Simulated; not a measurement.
# BPt3La, PBE: a self-consistent calculation at fixed positions

Program: an electronic-structure code (development build), plane waves with its own PAW datasets. The cell is a known structure type with other elements put in, at an estimated volume. It was generated, and needn't be a real material.

## Input

Lengths are in Å, energies in eV and positions fractional. Keys for the starting density, mixing and convergence are left out.

```yaml
crystal:
  lattice:
    - [4.289579, 0.0, 0.0]
    - [0.0, 4.289579, 0.0]
    - [0.0, 0.0, 4.289579]
  atoms:
    - { symbol: B, position: [0.5, 0.5, 0.5] }
    - { symbol: Pt, position: [0.0, 0.5, 0.5] }
    - { symbol: Pt, position: [0.5, 0.0, 0.5] }
    - { symbol: Pt, position: [0.5, 0.5, 0.0] }
    - { symbol: La, position: [0.0, 0.0, 0.0] }
kpoints:
  mp_grid: { grid: [4, 4, 4], shift: [0.5, 0.5, 0.5] }
magnetization:
  spin_polarized: false
scf:
  occupations: { method: gaussian, width: 0.0369 }
  lower_state_search: "off"
hamiltonian:
  pseudopotentials: { kind: paw }
  xc: pbe
basis:
  ecutwfc: 420
```

## Result

- Free energy: -43977.9629 eV per cell, -8795.5926 eV per atom (its zero depends on the PAW datasets)
- Energy extrapolated to zero smearing: -43977.9593 eV per cell
- Valence electrons: 68
- k-points at the start of the run: 4
- Spin: not polarised

Electrons near each atom are the smooth valence density's integral over a sphere (radii in Å: B 1.15, Pt 1.40, La 1.40). The spheres may overlap, only waves up to 11 Å⁻¹ are summed, and the values aren't ionic charges.

| Atom | Electrons |
|---|---|
| B 1 | 3.36 |
| Pt 2 | 17.22 |
| Pt 3 | 17.22 |
| Pt 4 | 17.22 |
| La 5 | 8.38 |

Long-wave Fourier components of the smooth valence density, as the integral over the cell of the density times exp(-iG·r), in electrons:

| h k l | d, Å | Re | Im |
|---|---|---|---|
| 0 0 1 | 4.290 | -9.45 | 0.00 |
| 0 1 0 | 4.290 | -9.45 | 0.00 |
| 1 0 0 | 4.290 | -9.45 | 0.00 |
| 0 1 1 | 3.033 | -5.57 | 0.00 |
| 0 1 -1 | 3.033 | -5.57 | 0.00 |
| 1 0 1 | 3.033 | -5.57 | 0.00 |
| 1 0 -1 | 3.033 | -5.57 | 0.00 |
| 1 1 0 | 3.033 | -5.57 | 0.00 |
| 1 -1 0 | 3.033 | -5.57 | 0.00 |
| 1 1 1 | 2.477 | 28.2 | 0.00 |
| 1 1 -1 | 2.477 | 28.2 | 0.00 |
| 1 -1 1 | 2.477 | 28.2 | 0.00 |
| 1 -1 -1 | 2.477 | 28.2 | 0.00 |
| 0 0 2 | 2.145 | 23.9 | 0.00 |

This state isn't known to be the ground state.
